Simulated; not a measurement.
# YHo, a composed functional: a self-consistent calculation at fixed positions

Program: an electronic-structure code (development build), plane waves with its own PAW datasets. The cell is a known structure type with other elements put in, at an estimated volume. It was generated, and needn't be a real material.

## Input

Lengths are in Å, energies in eV and positions fractional. Keys for the starting density, mixing and convergence are left out.

```yaml
crystal:
  lattice:
    - [3.61350575, 0.0, 0.0]
    - [0.0, 3.61350575, 0.0]
    - [0.0, 0.0, 3.61350575]
  atoms:
    - { symbol: "Y", position: [0.5, 0.5, 0.5] }
    - { symbol: Ho, position: [0.0, 0.0, 0.0], spin: 4.0 }
kpoints:
  mp_grid: { grid: [3, 3, 3], shift: [0, 0, 0] }
magnetization:
  spin_polarized: true
scf:
  occupations: { method: fermi_dirac }
hamiltonian:
  pseudopotentials: { kind: paw }
  xc:
    exchange: pbe
    correlation: pbe
    exx: { coeff: 0.255, omega: 0.308 }
basis:
  ecutwfc: 420
```

## Result

The hybrid ran on the mesh above. Its free energy and density were then corrected to a 5×5×5 mesh, by adding the change that a PBE run showed between the two meshes.

- Free energy: -15169.8579 eV per cell, -7584.9290 eV per atom (its zero depends on the PAW datasets)
- Valence electrons: 32
- Spin: collinear
- Total spin moment of the cell: about 5.7 μB

Electrons near each atom are the smooth valence density's integral over a sphere (radii in Å: Y 1.40, Ho 1.40). The spheres may overlap, only waves up to 11 Å⁻¹ are summed, and the values aren't ionic charges. The spin moments are the program's own, from other spheres that don't overlap.

| Atom | Electrons | Spin moment, μB |
|---|---|---|
| Y 1 | 9.17 | 0.36 |
| Ho 2 | 19.02 | 4.42 |

Long-wave Fourier components of the smooth valence density, as its integral over the cell times exp(-iG·r), in electrons:

| h k l | d, Å | Re | Im |
|---|---|---|---|
| 0 0 1 | 3.614 | 8.66 | 0.00 |
| 0 1 0 | 3.614 | 8.66 | 0.00 |
| 1 0 0 | 3.614 | 8.66 | 0.00 |
| 0 1 1 | 2.555 | 16.0 | 0.00 |
| 0 1 -1 | 2.555 | 16.0 | 0.00 |
| 1 0 1 | 2.555 | 16.0 | 0.00 |
| 1 0 -1 | 2.555 | 16.0 | 0.00 |
| 1 1 0 | 2.555 | 16.0 | 0.00 |
| 1 -1 0 | 2.555 | 16.0 | 0.00 |
| 1 1 1 | 2.086 | 6.63 | 0.00 |
| 1 1 -1 | 2.086 | 6.63 | 0.00 |
| 1 -1 1 | 2.086 | 6.62 | 0.00 |
| 1 -1 -1 | 2.086 | 6.63 | 0.00 |
| 0 0 2 | 1.807 | 10.6 | 0.00 |

This state isn't known to be the ground state. An open f shell has many self-consistent states, and a run often ends in a higher one.
